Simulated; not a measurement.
# GeRbI3, PBE: a self-consistent calculation at fixed positions

Program: an electronic-structure code (development build), plane waves with its own PAW datasets. The cell matches entry 1535399 of the Crystallography Open Database, at 0.985 times its volume per atom.

## Input

Lengths are in Å, energies in eV and positions fractional. Keys for the starting density, mixing and convergence are left out.

```yaml
crystal:
  lattice:
    - [5.963125, 0.0, 0.0]
    - [0.0, 5.963125, 0.0]
    - [0.0, 0.0, 5.963125]
  atoms:
    - { symbol: Ge, position: [0.0, 0.0, 0.0] }
    - { symbol: Rb, position: [0.5, 0.5, 0.5] }
    - { symbol: I, position: [0.5, 0.0, 0.0] }
    - { symbol: I, position: [0.0, 0.5, 0.0] }
    - { symbol: I, position: [0.0, 0.0, 0.5] }
kpoints:
  mp_grid: { grid: [3, 3, 3], shift: [0.5, 0.5, 0.5] }
magnetization:
  spin_polarized: false
scf:
  occupations: { method: fermi_dirac }
  lower_state_search: "off"
hamiltonian:
  pseudopotentials: { kind: paw }
  xc: pbe
basis:
  ecutwfc: 420
```

## Result

- Free energy: -30104.7371 eV per cell, -6020.9474 eV per atom (its zero depends on the PAW datasets)
- Energy extrapolated to zero smearing: -30104.7336 eV per cell
- Valence electrons: 74
- k-points at the start of the run: 4
- Spin: not polarised

Electrons near each atom are the smooth valence density's integral over a sphere (radii in Å: Ge 1.40, Rb 1.40, I 1.40). The spheres may overlap, only waves up to 11 Å⁻¹ are summed, and the values aren't ionic charges.

| Atom | Electrons |
|---|---|
| Ge 1 | 12.40 |
| Rb 2 | 7.39 |
| I 3 | 15.09 |
| I 4 | 15.09 |
| I 5 | 15.09 |

Long-wave Fourier components of the smooth valence density, as the integral over the cell of the density times exp(-iG·r), in electrons:

| h k l | d, Å | Re | Im |
|---|---|---|---|
| 0 0 1 | 5.963 | 20.0 | 0.00 |
| 0 1 0 | 5.963 | 20.0 | 0.00 |
| 1 0 0 | 5.963 | 20.0 | 0.00 |
| 0 1 1 | 4.217 | 4.00 | 0.00 |
| 0 1 -1 | 4.217 | 4.00 | 0.00 |
| 1 0 1 | 4.217 | 4.00 | 0.00 |
| 1 0 -1 | 4.217 | 4.00 | 0.00 |
| 1 1 0 | 4.217 | 4.00 | 0.00 |
| 1 -1 0 | 4.217 | 4.00 | 0.00 |
| 1 1 1 | 3.443 | -28.5 | 0.00 |
| 1 1 -1 | 3.443 | -28.5 | 0.00 |
| 1 -1 1 | 3.443 | -28.5 | 0.00 |
| 1 -1 -1 | 3.443 | -28.5 | 0.00 |
| 0 0 2 | 2.982 | 43.8 | 0.00 |

This state isn't known to be the ground state.
